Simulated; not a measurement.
# SmN, PBEsol +U with spin-orbit coupling: a self-consistent calculation at fixed positions

Program: an electronic-structure code (development build), plane waves with its own PAW datasets. The cell is a known structure type with other elements put in, at an estimated volume. It was generated, and needn't be a real material.

## Input

Lengths are in Å, energies in eV and positions fractional. Keys for the starting density, mixing and convergence are left out.

```yaml
crystal:
  lattice:
    - [0.0, 2.41017189, 2.41017189]
    - [2.41017189, 0.0, 2.41017189]
    - [2.41017189, 2.41017189, 0.0]
  atoms:
    - { symbol: Sm, position: [0.0, 0.0, 0.0] }
    - { symbol: "N", position: [0.5, 0.5, 0.5] }
kpoints:
  mp_grid: { grid: [6, 6, 6], shift: [0.0, 0.0, 0.0] }
magnetization:
  noncollinear: true
  spin_orbit: true
scf:
  occupations: { method: fermi_dirac, width: 0.0105 }
hamiltonian:
  pseudopotentials: { kind: paw_fr }
  xc: pbesol
  hubbard:
    projectors: all-electron-ortho-atomic
    sites: [{ species: Sm, l: f, u_eff: 3.86 }]
basis:
  ecutwfc: 420
```

## Result

- Free energy: -8529.3129 eV per cell, -4264.6564 eV per atom (its zero depends on the PAW datasets)
- Energy extrapolated to zero smearing: -8529.3110 eV per cell
- Valence electrons: 21
- k-points at the start of the run: 112 (the crystal's symmetry wasn't imposed)
- Spin: spinor wavefunctions, with every site's spin moment under 0.01 μB

Electrons near each atom are the smooth valence density's integral over a sphere (radii in Å: Sm 1.40, N 1.02). The spheres may overlap, only waves up to 11 Å⁻¹ are summed, and the values aren't ionic charges.

| Atom | Electrons |
|---|---|
| Sm 1 | 13.96 |
| N 2 | 4.87 |

Eigenvalues of the Hubbard occupation matrices (spin and orbital together):

- Sm 1 4f: 0.01 0.01 0.01 0.01 0.02 0.02 0.03 0.03 0.56 0.56 0.98 0.98 0.99 0.99

Long-wave Fourier components of the smooth valence density, as its integral over the cell times exp(-iG·r), in electrons:

| h k l | d, Å | Re | Im |
|---|---|---|---|
| 0 0 1 | 2.783 | 4.75 | 0.00 |
| 0 1 0 | 2.783 | 4.75 | 0.00 |
| 1 0 0 | 2.783 | 4.75 | 0.00 |
| 1 1 1 | 2.783 | 4.74 | 0.00 |
| 0 1 1 | 2.410 | 9.51 | 0.00 |
| 1 0 1 | 2.410 | 9.51 | 0.00 |
| 1 1 0 | 2.410 | 9.51 | 0.00 |
| 0 1 -1 | 1.704 | 5.01 | 0.00 |
| 1 0 -1 | 1.704 | 5.01 | 0.00 |
| 1 1 2 | 1.704 | 5.01 | 0.00 |
| 1 2 1 | 1.704 | 5.01 | 0.00 |
| 1 -1 0 | 1.704 | 5.01 | 0.00 |
| 2 1 1 | 1.704 | 5.01 | 0.00 |
| 0 1 2 | 1.453 | 1.44 | 0.00 |

A later search on this cell and these settings reached a lower state, so the state above isn't the ground state. An open f shell has many self-consistent states, and a run often ends in a higher one.
